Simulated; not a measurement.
# Si2Pb2Cl2O8, a composed functional: a self-consistent calculation at fixed positions

Program: an electronic-structure code (development build), plane waves with its own PAW datasets. The cell is a known structure type with other elements put in, then strained and with its atoms displaced. It was generated, and needn't be a real material.

## Input

Lengths are in Å, energies in eV and positions fractional. Keys for the starting density, mixing and convergence are left out.

```yaml
crystal:
  lattice:
    - [5.576089, -0.002771, -0.203894]
    - [-0.004604, 10.124964, 0.061908]
    - [-0.160301, 0.029289, 4.54049]
  atoms:
    - { symbol: Si, position: [0.985038, 0.115673, 0.241849] }
    - { symbol: Si, position: [0.505488, 0.873913, 0.71908] }
    - { symbol: Pb, position: [0.484707, 0.331689, 0.681227] }
    - { symbol: Pb, position: [0.012018, 0.672878, 0.178575] }
    - { symbol: Cl, position: [0.483143, 0.546787, 0.154326] }
    - { symbol: Cl, position: [0.001821, 0.471071, 0.649274] }
    - { symbol: O, position: [0.001444, 0.92793, 0.170309] }
    - { symbol: O, position: [0.529959, 0.038347, 0.669542] }
    - { symbol: O, position: [0.231366, 0.217433, 0.157793] }
    - { symbol: O, position: [0.228208, 0.780611, 0.64499] }
    - { symbol: O, position: [0.754797, 0.229632, 0.155306] }
    - { symbol: O, position: [0.744825, 0.78978, 0.648701] }
    - { symbol: O, position: [0.021513, 0.133367, 0.625857] }
    - { symbol: O, position: [0.493453, 0.868593, 0.130141] }
kpoints:
  mp_grid: { grid: [3, 2, 4], shift: [0.0, 0.5, 0.0] }
magnetization:
  spin_polarized: false
scf:
  occupations: { method: fermi_dirac, width: 0.1247 }
  lower_state_search: "off"
hamiltonian:
  pseudopotentials: { kind: paw }
  xc: { exchange: { pbe: 0.1, b88: 0.9 }, correlation: lyp }
basis:
  ecutwfc: 420
```

## Result

- Free energy: -31853.3833 eV per cell, -2275.2417 eV per atom (its zero depends on the PAW datasets)
- Energy extrapolated to zero smearing: -31852.9302 eV per cell
- Valence electrons: 98
- k-points at the start of the run: 12
- Spin: not polarised

Electrons near each atom are the smooth valence density's integral over a sphere (radii in Å: Si 1.40, Pb 1.40, Cl 1.28, O 0.95). The spheres may overlap, only waves up to 11 Å⁻¹ are summed, and the values aren't ionic charges.

| Atom | Electrons |
|---|---|
| Si 1 | 4.78 |
| Si 2 | 5.45 |
| Pb 3 | 11.62 |
| Pb 4 | 11.66 |
| Cl 5 | 6.14 |
| Cl 6 | 6.14 |
| O 7 | 5.37 |
| O 8 | 5.52 |
| O 9 | 5.47 |
| O 10 | 5.47 |
| O 11 | 5.51 |
| O 12 | 5.59 |
| O 13 | 5.46 |
| O 14 | 5.37 |

Long-wave Fourier components of the smooth valence density, as its integral over the cell times exp(-iG·r), in electrons:

| h k l | d, Å | Re | Im |
|---|---|---|---|
| 0 1 0 | 10.124 | 3.23 | 2.07 |
| 1 0 0 | 5.565 | 1.51 | -2.13 |
| 0 2 0 | 5.062 | -14.5 | 2.09 |
| 1 -1 0 | 4.878 | -0.06 | -6.33 |
| 1 1 0 | 4.877 | 0.02 | 10.1 |
| 0 0 1 | 4.531 | -0.97 | -0.46 |
| 0 1 1 | 4.155 | 5.95 | 3.71 |
| 0 1 -1 | 4.117 | -7.18 | 2.99 |
| 1 -2 0 | 3.745 | -1.12 | 18.5 |
| 1 2 0 | 3.744 | -3.65 | -16.2 |
| 1 0 -1 | 3.644 | 1.41 | 12.8 |
| 1 -1 -1 | 3.440 | 0.73 | 2.18 |
| 1 1 -1 | 3.418 | 3.56 | 5.52 |
| 0 2 1 | 3.397 | -12.7 | -0.99 |

This state isn't known to be the ground state.
